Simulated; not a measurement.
# MgFeGeAu, a composed functional: a self-consistent calculation at fixed positions

Program: an electronic-structure code (development build), plane waves with its own PAW datasets. The cell is a known structure type with other elements put in, then strained and with its atoms displaced. It was generated, and needn't be a real material.

## Input

Lengths are in Å, energies in eV and positions fractional. Keys for the starting density, mixing and convergence are left out.

```yaml
crystal:
  lattice:
    - [0.007295, 3.09924, 3.091542]
    - [3.100552, 0.004915, 3.093923]
    - [3.103542, 3.10461, 0.001925]
  atoms:
    - { symbol: Mg, position: [0.546629, 0.45824, 0.439995] }
    - { symbol: Fe, position: [0.74109, 0.717524, 0.7841], spin: 4.0 }
    - { symbol: Ge, position: [0.991459, 0.978704, 0.997127] }
    - { symbol: Au, position: [0.216087, 0.259032, 0.291938] }
kpoints:
  mp_grid: { grid: [3, 3, 3], shift: [0, 0, 0] }
magnetization:
  spin_polarized: true
scf:
  occupations: { method: cold, width: 0.0185 }
hamiltonian:
  pseudopotentials: { kind: paw }
  xc: { exchange: pbesol, correlation: pbesol, exx: { coeff: 0.198 } }
basis:
  ecutwfc: 420
```

## Result

The hybrid ran on the mesh above. Its free energy and density were then corrected to a 5×5×5 mesh, by adding the change that a PBEsol run showed between the two meshes.

- Free energy: -23670.9967 eV per cell, -5917.7492 eV per atom (its zero depends on the PAW datasets)
- Valence electrons: 59
- k-points at the start of the run: 14
- Spin: collinear
- Total spin moment of the cell: about 2.1 μB

Electrons near each atom are the smooth valence density's integral over a sphere (radii in Å: Mg 1.40, Fe 1.40, Ge 1.40, Au 1.40). The spheres may overlap, only waves up to 11 Å⁻¹ are summed, and the values aren't ionic charges. The spin moments are the program's own, from other spheres that don't overlap.

| Atom | Electrons | Spin moment, μB |
|---|---|---|
| Mg 1 | 9.54 | -0.04 |
| Fe 2 | 15.59 | 1.98 |
| Ge 3 | 13.16 | -0.09 |
| Au 4 | 18.14 | -0.01 |

Long-wave Fourier components of the smooth valence density, as its integral over the cell times exp(-iG·r), in electrons:

| h k l | d, Å | Re | Im |
|---|---|---|---|
| 1 1 1 | 3.581 | 5.16 | 0.30 |
| 0 0 1 | 3.578 | 2.64 | -3.34 |
| 0 1 0 | 3.574 | -0.25 | -1.67 |
| 1 0 0 | 3.570 | 5.36 | 2.27 |
| 1 0 1 | 3.099 | -6.58 | 3.80 |
| 0 1 1 | 3.098 | -7.60 | 9.79 |
| 1 1 0 | 3.092 | -6.30 | -3.30 |
| 1 1 2 | 2.195 | 28.8 | 1.23 |
| 1 2 1 | 2.190 | 29.2 | 6.99 |
| 0 1 -1 | 2.189 | 30.0 | 5.60 |
| 2 1 1 | 2.189 | 30.8 | 4.11 |
| 1 -1 0 | 2.188 | 29.8 | -3.00 |
| 1 0 -1 | 2.187 | 28.5 | 2.70 |
| 1 2 2 | 1.871 | 0.55 | 0.06 |

This state isn't known to be the ground state.
